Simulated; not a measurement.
# SnAg2S4Ba, LC-ωPBE: a self-consistent calculation at fixed positions

Program: an electronic-structure code (development build), plane waves with its own PAW datasets. The cell is a known structure type with other elements put in, then strained and with its atoms displaced. It was generated, and needn't be a real material.

## Input

Lengths are in Å, energies in eV and positions fractional. Keys for the starting density, mixing and convergence are left out.

```yaml
crystal:
  lattice:
    - [-3.436311, 3.478556, 4.018787]
    - [3.37057, -3.442475, 3.932066]
    - [3.323691, 3.329855, -3.988057]
  atoms:
    - { symbol: Sn, position: [0.514047, 0.506113, 0.012515] }
    - { symbol: Ag, position: [0.756173, 0.2497, 0.463711] }
    - { symbol: Ag, position: [0.243317, 0.717415, 0.49261] }
    - { symbol: S, position: [0.515704, 0.540109, 0.376459] }
    - { symbol: S, position: [0.463981, 0.856887, 0.030966] }
    - { symbol: S, position: [0.153105, 0.135211, 0.589633] }
    - { symbol: S, position: [0.867441, 0.4881, 0.043256] }
    - { symbol: Ba, position: [0.985565, 0.000594, 0.996037] }
kpoints:
  mp_grid: { grid: [2, 2, 3], shift: [0, 0, 0] }
magnetization:
  spin_polarized: false
scf:
  occupations: { method: fermi_dirac }
hamiltonian:
  pseudopotentials: { kind: paw }
  xc: lc_wpbe
basis:
  ecutwfc: 420
```

## Result

The hybrid ran on the mesh above. Its free energy and density were then corrected to a 4×4×4 mesh, by adding the change that a PBE run showed between the two meshes.

- Free energy: -30766.6783 eV per cell, -3845.8348 eV per atom (its zero depends on the PAW datasets)
- Valence electrons: 86
- k-points at the start of the run: 8
- Spin: not polarised

Electrons near each atom are the smooth valence density's integral over a sphere (radii in Å: Sn 1.40, Ag 1.40, S 1.32, Ba 1.40). The spheres may overlap, only waves up to 11 Å⁻¹ are summed, and the values aren't ionic charges.

| Atom | Electrons |
|---|---|
| Sn 1 | 12.92 |
| Ag 2 | 18.07 |
| Ag 3 | 18.19 |
| S 4 | 5.68 |
| S 5 | 5.65 |
| S 6 | 5.48 |
| S 7 | 5.65 |
| Ba 8 | 7.32 |

Long-wave Fourier components of the smooth valence density, as the integral over the cell of the density times exp(-iG·r), in electrons:

| h k l | d, Å | Re | Im |
|---|---|---|---|
| 1 0 0 | 5.192 | -6.65 | 0.59 |
| 1 0 -1 | 5.161 | -12.3 | 1.62 |
| 0 1 -1 | 5.148 | -2.71 | -0.95 |
| 0 1 0 | 5.078 | -11.0 | 0.99 |
| 1 -1 0 | 4.852 | -12.7 | 3.19 |
| 0 0 1 | 4.694 | -12.9 | -7.78 |
| 1 1 -1 | 3.975 | -19.2 | 0.64 |
| 1 -1 1 | 3.403 | 30.6 | 0.71 |
| 1 -1 -1 | 3.345 | 29.3 | -6.67 |
| 2 0 -1 | 3.103 | 36.2 | 5.87 |
| 0 2 -1 | 3.048 | 35.6 | 10.4 |
| 1 1 -2 | 3.042 | 36.3 | -13.5 |
| 1 1 0 | 3.025 | 35.6 | -6.30 |
| 2 -1 0 | 2.882 | -3.10 | -4.41 |

This state isn't known to be the ground state.
